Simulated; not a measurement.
# ZnPtC6N6, r2SCAN: a self-consistent calculation at fixed positions

Program: an electronic-structure code (development build), plane waves with its own PAW datasets. The cell is strained, with displaced atoms. It was generated, and needn't be a real material.

## Input

Lengths are in Å, energies in eV and positions fractional. Keys for the starting density, mixing and convergence are left out.

```yaml
crystal:
  lattice:
    - [0.00871305, 5.38618102, 5.3900401]
    - [5.40035156, 0.0084021, 5.39035105]
    - [5.39535224, 5.38149265, 0.01340142]
  atoms:
    - { symbol: Zn, position: [0.49228738, 0.49136953, 0.50279841] }
    - { symbol: Pt, position: [0.00207715, 0.99873985, 0.00514433] }
    - { symbol: C, position: [0.19199653, 0.18734821, 0.80378187] }
    - { symbol: C, position: [0.80936358, 0.80124982, 0.19894147] }
    - { symbol: C, position: [0.80062346, 0.18045149, 0.20677591] }
    - { symbol: C, position: [0.19062705, 0.80464948, 0.8037517] }
    - { symbol: C, position: [0.20356797, 0.8026398, 0.18361251] }
    - { symbol: C, position: [0.79835391, 0.20663996, 0.80626128] }
    - { symbol: "N", position: [0.29089963, 0.30303634, 0.70062654] }
    - { symbol: "N", position: [0.70169254, 0.69139124, 0.30865597] }
    - { symbol: "N", position: [0.70902478, 0.29614082, 0.29883131] }
    - { symbol: "N", position: [0.30317475, 0.69440372, 0.7019403] }
    - { symbol: "N", position: [0.294395, 0.7108688, 0.27871573] }
    - { symbol: "N", position: [0.70583722, 0.28334634, 0.71495237] }
kpoints:
  mp_grid: { grid: [3, 3, 3], shift: [0.5, 0.5, 0.5] }
magnetization:
  spin_polarized: false
scf:
  occupations: { method: fermi_dirac }
  lower_state_search: "off"
hamiltonian:
  pseudopotentials: { kind: paw }
  xc: r2scan
basis:
  ecutwfc: 500
```

## Result

- Free energy: -19672.5339 eV per cell, -1405.1810 eV per atom (its zero depends on the PAW datasets)
- Energy extrapolated to zero smearing: -19672.5339 eV per cell
- Valence electrons: 84
- k-points at the start of the run: 14
- Spin: not polarised

Electrons near each atom are the smooth valence density's integral over a sphere (radii in Å: Zn 1.40, Pt 1.40, C 1.06, N 1.02). The spheres may overlap, only waves up to 11 Å⁻¹ are summed, and the values aren't ionic charges.

| Atom | Electrons |
|---|---|
| Zn 1 | 11.17 |
| Pt 2 | 17.40 |
| C 3 | 4.64 |
| C 4 | 4.56 |
| C 5 | 4.74 |
| C 6 | 4.64 |
| C 7 | 5.34 |
| C 8 | 5.29 |
| N 9 | 5.34 |
| N 10 | 5.29 |
| N 11 | 5.41 |
| N 12 | 5.36 |
| N 13 | 5.76 |
| N 14 | 5.77 |

Long-wave Fourier components of the smooth valence density, as its integral over the cell times exp(-iG·r), in electrons:

| h k l | d, Å | Re | Im |
|---|---|---|---|
| 1 1 1 | 6.230 | 4.62 | -1.40 |
| 0 1 0 | 6.218 | 3.86 | -0.48 |
| 1 0 0 | 6.217 | 4.01 | -0.60 |
| 0 0 1 | 6.210 | 4.14 | -0.26 |
| 0 1 1 | 5.394 | 44.1 | 0.17 |
| 1 1 0 | 5.383 | 44.2 | 0.86 |
| 1 0 1 | 5.380 | 43.2 | -1.19 |
| 1 2 1 | 3.815 | 14.9 | 0.30 |
| 1 1 2 | 3.810 | 13.5 | -0.80 |
| 2 1 1 | 3.810 | 13.6 | 0.05 |
| 1 -1 0 | 3.808 | 13.4 | 0.05 |
| 1 0 -1 | 3.805 | 14.1 | 0.11 |
| 0 1 -1 | 3.801 | 13.6 | 1.66 |
| 1 2 2 | 3.255 | 4.97 | -1.93 |

This state isn't known to be the ground state.
